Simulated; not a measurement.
# SnSe4Cu2Zn, r2SCAN: a self-consistent calculation at fixed positions

Program: an electronic-structure code (development build), plane waves with its own PAW datasets. The cell is strained, with displaced atoms. It was generated, and needn't be a real material.

## Input

Lengths are in Å, energies in eV and positions fractional. Keys for the starting density, mixing and convergence are left out.

```yaml
crystal:
  lattice:
    - [0.047716, 5.900833, 0.048877]
    - [5.800057, 0.047716, -0.082835]
    - [3.00644, 2.925564, -5.860026]
  atoms:
    - { symbol: Sn, position: [0.489345, 0.49908, 0.010257] }
    - { symbol: Se, position: [0.635642, 0.663768, 0.228991] }
    - { symbol: Se, position: [0.338152, 0.850761, 0.785519] }
    - { symbol: Se, position: [0.098598, 0.088195, 0.279581] }
    - { symbol: Se, position: [0.885427, 0.369631, 0.739364] }
    - { symbol: Cu, position: [0.682462, 0.236694, 0.525572] }
    - { symbol: Cu, position: [0.240752, 0.705493, 0.525047] }
    - { symbol: Zn, position: [0.014801, 0.97593, 0.954451] }
kpoints:
  mp_grid: { grid: [4, 4, 3], shift: [0.5, 0.5, 0.0] }
magnetization:
  spin_polarized: false
scf:
  occupations: { method: fermi_dirac }
  lower_state_search: "off"
hamiltonian:
  pseudopotentials: { kind: paw }
  xc: r2scan
basis:
  ecutwfc: 500
```

## Result

- Free energy: -44541.3965 eV per cell, -5567.6746 eV per atom (its zero depends on the PAW datasets)
- Energy extrapolated to zero smearing: -44541.3871 eV per cell
- Valence electrons: 128
- k-points at the start of the run: 24
- Spin: not polarised

Electrons near each atom are the smooth valence density's integral over a sphere (radii in Å: Sn 1.40, Se 1.40, Cu 1.40, Zn 1.40). The spheres may overlap, only waves up to 11 Å⁻¹ are summed, and the values aren't ionic charges.

| Atom | Electrons |
|---|---|
| Sn 1 | 12.21 |
| Se 2 | 15.15 |
| Se 3 | 15.40 |
| Se 4 | 14.94 |
| Se 5 | 15.09 |
| Cu 6 | 18.26 |
| Cu 7 | 18.45 |
| Zn 8 | 11.54 |

Long-wave Fourier components of the smooth valence density, as its integral over the cell times exp(-iG·r), in electrons:

| h k l | d, Å | Re | Im |
|---|---|---|---|
| 0 0 1 | 5.841 | -11.3 | 7.69 |
| 1 0 0 | 5.302 | -1.58 | -3.51 |
| 0 1 1 | 5.253 | 4.78 | 5.22 |
| 1 0 1 | 5.231 | 4.35 | 3.35 |
| 0 1 0 | 5.135 | -0.82 | 6.42 |
| 1 1 1 | 4.170 | -12.1 | -3.06 |
| 1 -1 0 | 4.101 | -12.2 | -1.94 |
| 1 -1 -1 | 3.408 | 41.9 | 49.3 |
| 1 1 2 | 3.408 | 46.3 | 54.9 |
| 1 1 0 | 3.380 | 50.5 | -30.8 |
| 1 -1 1 | 3.307 | 45.2 | -47.8 |
| 0 1 2 | 3.276 | -7.09 | 12.5 |
| 1 0 -1 | 3.275 | -3.91 | -3.53 |
| 1 0 2 | 3.225 | -0.75 | 5.77 |

This state isn't known to be the ground state.
